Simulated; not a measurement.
# AgClCo2BaB2, r2SCAN: a self-consistent calculation at fixed positions

Program: an electronic-structure code (development build), plane waves with its own PAW datasets. The cell is a stack of two films. It was generated, and needn't be a real material.

## Input

Lengths are in Å, energies in eV and positions fractional. Keys for the starting density, mixing and convergence are left out.

```yaml
crystal:
  lattice:
    - [3.719455, -0.051793, 0.066442]
    - [0.051793, -3.721625, -0.035715]
    - [0.178443, 0.09592, 10.207124]
  atoms:
    - { symbol: Ag, position: [0.822226, 0.533881, 0.249348] }
    - { symbol: Cl, position: [0.317139, 0.03492, 0.083974] }
    - { symbol: Co, position: [0.823873, 0.667112, 0.788579] }
    - { symbol: Co, position: [0.342776, 0.158353, 0.779506] }
    - { symbol: Ba, position: [0.373022, 0.627033, 0.49262] }
    - { symbol: B, position: [0.851048, 0.127546, 0.711981] }
    - { symbol: B, position: [0.360417, 0.650915, 0.870886] }
kpoints:
  mp_grid: { grid: [5, 5, 2], shift: [0.5, 0.5, 0.5] }
magnetization:
  spin_polarized: false
scf:
  occupations: { method: methfessel_paxton, width: 0.2281 }
  lower_state_search: "off"
hamiltonian:
  pseudopotentials: { kind: paw }
  xc: r2scan
basis:
  ecutwfc: 500
```

## Result

- Free energy: -25226.9407 eV per cell, -3603.8487 eV per atom (its zero depends on the PAW datasets)
- Energy extrapolated to zero smearing: -25226.9417 eV per cell
- Valence electrons: 76
- k-points at the start of the run: 25
- Spin: not polarised

Electrons near each atom are the smooth valence density's integral over a sphere (radii in Å: Ag 1.40, Cl 1.28, Co 1.39, Ba 1.40, B 1.15). The spheres may overlap, only waves up to 11 Å⁻¹ are summed, and the values aren't ionic charges.

| Atom | Electrons |
|---|---|
| Ag 1 | 17.86 |
| Cl 2 | 6.10 |
| Co 3 | 17.24 |
| Co 4 | 17.18 |
| Ba 5 | 7.38 |
| B 6 | 2.96 |
| B 7 | 2.70 |

Long-wave Fourier components of the smooth valence density, as its integral over the cell times exp(-iG·r), in electrons:

| h k l | d, Å | Re | Im |
|---|---|---|---|
| 0 0 1 | 10.201 | 5.24 | 15.0 |
| 0 0 2 | 5.100 | -36.9 | 9.34 |
| 0 1 0 | 3.720 | -12.0 | 5.91 |
| 1 0 0 | 3.717 | -0.20 | 6.59 |
| 1 0 1 | 3.533 | 10.1 | -6.95 |
| 0 1 -1 | 3.517 | 2.90 | -14.9 |
| 0 1 1 | 3.473 | 8.00 | 10.8 |
| 1 0 -1 | 3.453 | -8.71 | 5.80 |
| 0 0 3 | 3.400 | -20.1 | -12.6 |
| 1 0 2 | 3.056 | -10.5 | -16.6 |
| 0 1 -2 | 3.034 | 13.8 | 5.27 |
| 0 1 2 | 2.978 | 6.41 | -4.56 |
| 1 0 -2 | 2.954 | -4.93 | -16.1 |
| 1 1 0 | 2.667 | -27.6 | -11.9 |

This state isn't known to be the ground state.
